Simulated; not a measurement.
# LaBi2O4I, a composed functional: a self-consistent calculation at fixed positions

Program: an electronic-structure code (development build), plane waves with its own PAW datasets. The cell matches entry 1526533 of the Crystallography Open Database, at 0.993 times its volume per atom.

## Input

Lengths are in Å, energies in eV and positions fractional. Keys for the starting density, mixing and convergence are left out.

```yaml
crystal:
  lattice:
    - [3.991831, 0.0, 0.0]
    - [0.0, 3.991831, 0.0]
    - [0.0, 0.0, 9.633872]
  atoms:
    - { symbol: La, position: [0.0, 0.0, 0.0] }
    - { symbol: Bi, position: [0.5, 0.5, 0.7344] }
    - { symbol: Bi, position: [0.5, 0.5, 0.2656] }
    - { symbol: O, position: [0.5, 0.0, 0.847] }
    - { symbol: O, position: [0.0, 0.5, 0.847] }
    - { symbol: O, position: [0.5, 0.0, 0.153] }
    - { symbol: O, position: [0.0, 0.5, 0.153] }
    - { symbol: I, position: [0.0, 0.0, 0.5] }
kpoints:
  mp_grid: { grid: [3, 3, 1], shift: [0, 0, 0] }
magnetization:
  spin_polarized: false
scf:
  occupations: { method: methfessel_paxton, width: 0.1828 }
hamiltonian:
  pseudopotentials: { kind: paw }
  xc:
    exchange: pbe
    correlation: pbe
    exx: { coeff: 0.385, omega: 0.166 }
basis:
  ecutwfc: 420
```

## Result

The hybrid ran on the mesh above. Its free energy and density were then corrected to a 5×5×2 mesh, by adding the change that a PBE run showed between the two meshes.

- Free energy: -40855.2996 eV per cell, -5106.9124 eV per atom (its zero depends on the PAW datasets)
- Valence electrons: 82
- k-points at the start of the run: 3
- Spin: not polarised

Electrons near each atom are the smooth valence density's integral over a sphere (radii in Å: La 1.40, Bi 1.40, O 0.95, I 1.40). The spheres may overlap, only waves up to 11 Å⁻¹ are summed, and the values aren't ionic charges.

| Atom | Electrons |
|---|---|
| La 1 | 8.18 |
| Bi 2 | 12.60 |
| Bi 3 | 12.60 |
| O 4 | 5.73 |
| O 5 | 5.73 |
| O 6 | 5.73 |
| O 7 | 5.73 |
| I 8 | 15.15 |

Long-wave Fourier components of the smooth valence density, as its integral over the cell times exp(-iG·r), in electrons:

| h k l | d, Å | Re | Im |
|---|---|---|---|
| 0 0 1 | 9.634 | 4.47 | 0.00 |
| 0 0 2 | 4.817 | -8.73 | 0.00 |
| 0 1 0 | 3.992 | -1.36 | 0.00 |
| 1 0 0 | 3.992 | -1.36 | 0.00 |
| 0 1 1 | 3.688 | -4.42 | 0.00 |
| 0 1 -1 | 3.688 | -4.42 | 0.00 |
| 1 0 1 | 3.688 | -4.42 | 0.00 |
| 1 0 -1 | 3.688 | -4.42 | 0.00 |
| 0 0 3 | 3.211 | -19.8 | 0.00 |
| 0 1 2 | 3.074 | 30.3 | 0.00 |
| 0 1 -2 | 3.074 | 30.3 | 0.00 |
| 1 0 2 | 3.074 | 30.3 | 0.00 |
| 1 0 -2 | 3.074 | 30.3 | 0.00 |
| 1 1 0 | 2.823 | 10.2 | 0.00 |

This state isn't known to be the ground state.
